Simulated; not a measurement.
# S, PBE: a self-consistent calculation at fixed positions

Program: an electronic-structure code (development build), plane waves with its own PAW datasets. The system is an isolated atom, molecule or cluster in a periodic box.

## Input

Lengths are in Å, energies in eV and positions fractional. Keys for the starting density, mixing and convergence are left out.

```yaml
crystal:
  lattice:
    - [10.998009, 0.0, 0.0]
    - [0.0, 10.730161, 0.0]
    - [0.0, 0.0, 10.705378]
  atoms:
    - { symbol: S, position: [0.5, 0.5, 0.5], spin: 2.0 }
kpoints:
  mp_grid: { grid: [1, 1, 1], shift: [0.0, 0.0, 0.0] }
magnetization:
  spin_polarized: true
scf:
  occupations: { method: gaussian, width: 0.0154 }
hamiltonian:
  pseudopotentials: { kind: paw }
  xc: pbe
basis:
  ecutwfc: 420
```

## Result

- Free energy: -899.0015 eV per cell, -899.0015 eV per atom (its zero depends on the PAW datasets)
- Energy extrapolated to zero smearing: -899.0015 eV per cell
- Valence electrons: 6
- k-points at the start of the run: 1 (the crystal's symmetry wasn't imposed)
- Spin: collinear
- Total spin moment of the cell: about 2.0 μB

Electrons near each atom are the smooth valence density's integral over a sphere (radii in Å: S 1.32). The spheres may overlap, only waves up to 11 Å⁻¹ are summed, and the values aren't ionic charges. The spin moments are the program's own, from other spheres that don't overlap.

| Atom | Electrons | Spin moment, μB |
|---|---|---|
| S 1 | 4.71 | 2.00 |

Long-wave Fourier components of the smooth valence density, as its integral over the cell times exp(-iG·r), in electrons:

| h k l | d, Å | Re | Im |
|---|---|---|---|
| 1 0 0 | 10.998 | -5.61 | 0.00 |
| 0 1 0 | 10.730 | -5.58 | 0.00 |
| 0 0 1 | 10.705 | -5.57 | 0.00 |
| 1 1 0 | 7.680 | 5.27 | 0.00 |
| 1 -1 0 | 7.680 | 5.18 | 0.00 |
| 1 0 1 | 7.671 | 5.27 | 0.00 |
| 1 0 -1 | 7.671 | 5.16 | 0.00 |
| 0 1 1 | 7.579 | 5.13 | 0.00 |
| 0 1 -1 | 7.579 | 5.25 | 0.00 |
| 1 1 1 | 6.240 | -4.89 | 0.00 |
| 1 1 -1 | 6.240 | -4.91 | 0.00 |
| 1 -1 1 | 6.240 | -4.93 | 0.00 |
| 1 -1 -1 | 6.240 | -4.71 | 0.00 |
| 2 0 0 | 5.499 | 4.60 | 0.00 |

This state isn't known to be the ground state.
